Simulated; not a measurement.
# C2OH6, PBE: a self-consistent calculation at fixed positions

Program: an electronic-structure code (development build), plane waves with its own PAW datasets. The system is an isolated atom, molecule or cluster in a periodic box.

## Input

Lengths are in Å, energies in eV and positions fractional. Keys for the starting density, mixing and convergence are left out.

```yaml
crystal:
  lattice:
    - [12.020231, 0.0, 0.0]
    - [0.0, 11.081164, 0.0]
    - [0.0, 0.0, 10.622787]
  atoms:
    - { symbol: C, position: [0.588605355, 0.546688115, 0.471946755] }
    - { symbol: C, position: [0.495151912, 0.45132398, 0.519651147] }
    - { symbol: O, position: [0.401053623, 0.494393435, 0.491985314] }
    - { symbol: H, position: [0.663484811, 0.537778536, 0.533082927] }
    - { symbol: H, position: [0.550940304, 0.634966999, 0.473002879] }
    - { symbol: H, position: [0.613982389, 0.523926192, 0.380784278] }
    - { symbol: H, position: [0.523606903, 0.365033001, 0.481838885] }
    - { symbol: H, position: [0.510328518, 0.455134422, 0.619215722] }
    - { symbol: H, position: [0.336515189, 0.43301962, 0.51925932] }
kpoints:
  mp_grid: { grid: [1, 1, 1], shift: [0.0, 0.0, 0.0] }
magnetization:
  spin_polarized: false
scf:
  occupations: { method: fermi_dirac, width: 0.0283 }
  lower_state_search: "off"
hamiltonian:
  pseudopotentials: { kind: paw }
  xc: pbe
basis:
  ecutwfc: 420
```

## Result

- Free energy: -1164.1575 eV per cell, -129.3508 eV per atom (its zero depends on the PAW datasets)
- Energy extrapolated to zero smearing: -1164.1575 eV per cell
- Valence electrons: 20
- k-points at the start of the run: 1
- Spin: not polarised

Electrons near each atom are the smooth valence density's integral over a sphere (radii in Å: C 1.06, O 0.95, H 0.66). The spheres may overlap, only waves up to 11 Å⁻¹ are summed, and the values aren't ionic charges.

| Atom | Electrons |
|---|---|
| C 1 | 4.57 |
| C 2 | 5.23 |
| O 3 | 6.08 |
| H 4 | 0.85 |
| H 5 | 0.89 |
| H 6 | 0.94 |
| H 7 | 0.89 |
| H 8 | 0.93 |
| H 9 | 0.83 |

Long-wave Fourier components of the smooth valence density, as its integral over the cell times exp(-iG·r), in electrons:

| h k l | d, Å | Re | Im |
|---|---|---|---|
| 1 0 0 | 12.020 | -16.6 | -0.32 |
| 0 1 0 | 11.081 | -18.2 | -0.40 |
| 0 0 1 | 10.623 | -18.6 | -0.52 |
| 1 1 0 | 8.147 | 13.7 | 1.13 |
| 1 -1 0 | 8.147 | 16.3 | -0.03 |
| 1 0 1 | 7.960 | 15.9 | 0.85 |
| 1 0 -1 | 7.960 | 14.9 | 0.25 |
| 0 1 1 | 7.668 | 17.5 | 0.81 |
| 0 1 -1 | 7.668 | 16.3 | -0.07 |
| 1 1 1 | 6.465 | -13.7 | -1.38 |
| 1 1 -1 | 6.465 | -11.7 | -1.19 |
| 1 -1 1 | 6.465 | -15.1 | -0.61 |
| 1 -1 -1 | 6.465 | -15.3 | 0.15 |
| 2 0 0 | 6.010 | 8.64 | 0.54 |

This state isn't known to be the ground state.
